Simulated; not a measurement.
# Nb4S8, a composed functional: a self-consistent calculation at fixed positions

Program: an electronic-structure code (development build), plane waves with its own PAW datasets. The cell is a slab in vacuum. It was generated, and needn't be a real material.

## Input

Lengths are in Å, energies in eV and positions fractional. Keys for the starting density, mixing and convergence are left out.

```yaml
crystal:
  lattice:
    - [3.068257, 0.0, 0.0]
    - [1.554528, -2.680499, 0.0]
    - [0.0, 0.0, 35.673135]
  atoms:
    - { symbol: Nb, position: [0.822778, 0.840839, 0.081326] }
    - { symbol: Nb, position: [0.577333, 0.408619, 0.25336] }
    - { symbol: Nb, position: [0.17546, 0.127443, 0.420351] }
    - { symbol: Nb, position: [0.822746, 0.703119, 0.585657] }
    - { symbol: S, position: [0.154309, 0.181161, 0.04245] }
    - { symbol: S, position: [0.847907, 0.818063, 0.206925] }
    - { symbol: S, position: [0.481851, 0.411805, 0.377401] }
    - { symbol: S, position: [0.15113, 0.076922, 0.546456] }
    - { symbol: S, position: [0.201227, 0.130444, 0.124209] }
    - { symbol: S, position: [0.88113, 0.7829, 0.295861] }
    - { symbol: S, position: [0.472997, 0.454805, 0.462113] }
    - { symbol: S, position: [0.227162, 0.946171, 0.62992] }
kpoints:
  mp_grid: { grid: [7, 7, 1], shift: [0.5, 0.0, 0.0] }
magnetization:
  spin_polarized: false
scf:
  occupations: { method: fermi_dirac }
  lower_state_search: "off"
hamiltonian:
  pseudopotentials: { kind: paw }
  xc: { exchange: { rpw86: 0.87, pbe: 0.13 }, correlation: pbesol }
basis:
  ecutwfc: 420
```

## Result

- Free energy: -25721.2707 eV per cell, -2143.4392 eV per atom (its zero depends on the PAW datasets)
- Energy extrapolated to zero smearing: -25721.1245 eV per cell
- Valence electrons: 100
- k-points at the start of the run: 25
- Spin: not polarised

Electrons near each atom are the smooth valence density's integral over a sphere (radii in Å: Nb 1.40, S 1.32). The spheres may overlap, only waves up to 11 Å⁻¹ are summed, and the values aren't ionic charges.

| Atom | Electrons |
|---|---|
| Nb 1 | 12.30 |
| Nb 2 | 11.98 |
| Nb 3 | 12.17 |
| Nb 4 | 12.26 |
| S 5 | 5.90 |
| S 6 | 5.55 |
| S 7 | 5.72 |
| S 8 | 5.89 |
| S 9 | 5.72 |
| S 10 | 5.72 |
| S 11 | 5.76 |
| S 12 | 5.66 |

Long-wave Fourier components of the smooth valence density, as the integral over the cell of the density times exp(-iG·r), in electrons:

| h k l | d, Å | Re | Im |
|---|---|---|---|
| 0 0 1 | 35.673 | -21.4 | -35.6 |
| 0 0 2 | 17.837 | 11.9 | -20.0 |
| 0 0 3 | 11.891 | 1.40 | -0.50 |
| 0 0 4 | 8.918 | -8.69 | -15.3 |
| 0 0 5 | 7.135 | 10.5 | -23.1 |
| 0 0 6 | 5.946 | -41.7 | 2.89 |
| 0 0 7 | 5.096 | 7.37 | 8.13 |
| 0 0 8 | 4.459 | -5.38 | 4.04 |
| 0 0 9 | 3.964 | -1.02 | 0.68 |
| 0 0 10 | 3.567 | -0.14 | 4.06 |
| 0 0 11 | 3.243 | -0.18 | 2.77 |
| 0 0 12 | 2.973 | 6.19 | -0.09 |
| 0 0 13 | 2.744 | -3.11 | -1.48 |
| 0 1 0 | 2.680 | 4.46 | 1.70 |

This state isn't known to be the ground state.
